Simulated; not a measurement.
# Os2LuSi2, HSE06: a self-consistent calculation at fixed positions

Program: an electronic-structure code (development build), plane waves with its own PAW datasets. The cell is strained, with displaced atoms. It was generated, and needn't be a real material.

## Input

Lengths are in Å, energies in eV and positions fractional. Keys for the starting density, mixing and convergence are left out.

```yaml
crystal:
  lattice:
    - [0.008157, 4.126859, -0.027646]
    - [4.157711, 0.008157, 0.005942]
    - [2.07603, 2.099631, -4.795376]
  atoms:
    - { symbol: Os, position: [0.7295, 0.20316, 0.524065], spin: 2.0 }
    - { symbol: Os, position: [0.269974, 0.756795, 0.512388], spin: 2.0 }
    - { symbol: Lu, position: [0.949394, 0.981192, 0.036358] }
    - { symbol: Si, position: [0.306619, 0.297623, 0.310166] }
    - { symbol: Si, position: [0.585129, 0.631472, 0.760411] }
kpoints:
  mp_grid: { grid: [3, 3, 2], shift: [0, 0, 0] }
magnetization:
  spin_polarized: true
scf:
  occupations: { method: fermi_dirac, width: 0.1238 }
hamiltonian:
  pseudopotentials: { kind: paw }
  xc: hse06
basis:
  ecutwfc: 420
```

## Result

The hybrid ran on the mesh above. Its free energy and density were then corrected to a 5×5×4 mesh, by adding the change that a PBE run showed between the two meshes.

- Free energy: -38778.6231 eV per cell, -7755.7246 eV per atom (its zero depends on the PAW datasets)
- Valence electrons: 65
- k-points at the start of the run: 10
- Spin: collinear, with every site's spin moment under 0.01 μB

Electrons near each atom are the smooth valence density's integral over a sphere (radii in Å: Os 1.40, Lu 1.40, Si 1.40). The spheres may overlap, only waves up to 11 Å⁻¹ are summed, and the values aren't ionic charges.

| Atom | Electrons |
|---|---|
| Os 1 | 15.42 |
| Os 2 | 15.47 |
| Lu 3 | 22.79 |
| Si 4 | 4.69 |
| Si 5 | 4.34 |

Long-wave Fourier components of the smooth valence density, as its integral over the cell times exp(-iG·r), in electrons:

| h k l | d, Å | Re | Im |
|---|---|---|---|
| 0 0 1 | 4.784 | -5.60 | -1.71 |
| 0 1 0 | 3.817 | 21.3 | 2.35 |
| 0 1 1 | 3.809 | 13.4 | -2.18 |
| 1 0 1 | 3.808 | 18.9 | 1.23 |
| 1 0 0 | 3.771 | 13.3 | 5.26 |
| 1 1 1 | 2.935 | 1.15 | 4.07 |
| 1 -1 0 | 2.923 | 0.85 | 5.89 |
| 1 0 2 | 2.540 | 15.5 | -2.04 |
| 0 1 -1 | 2.534 | 12.5 | 4.98 |
| 0 1 2 | 2.527 | 16.8 | -5.41 |
| 1 1 2 | 2.510 | 29.6 | -1.83 |
| 1 0 -1 | 2.507 | 16.3 | 8.74 |
| 1 -1 1 | 2.507 | 29.0 | -3.89 |
| 1 1 0 | 2.493 | 27.2 | 7.87 |

This state isn't known to be the ground state.
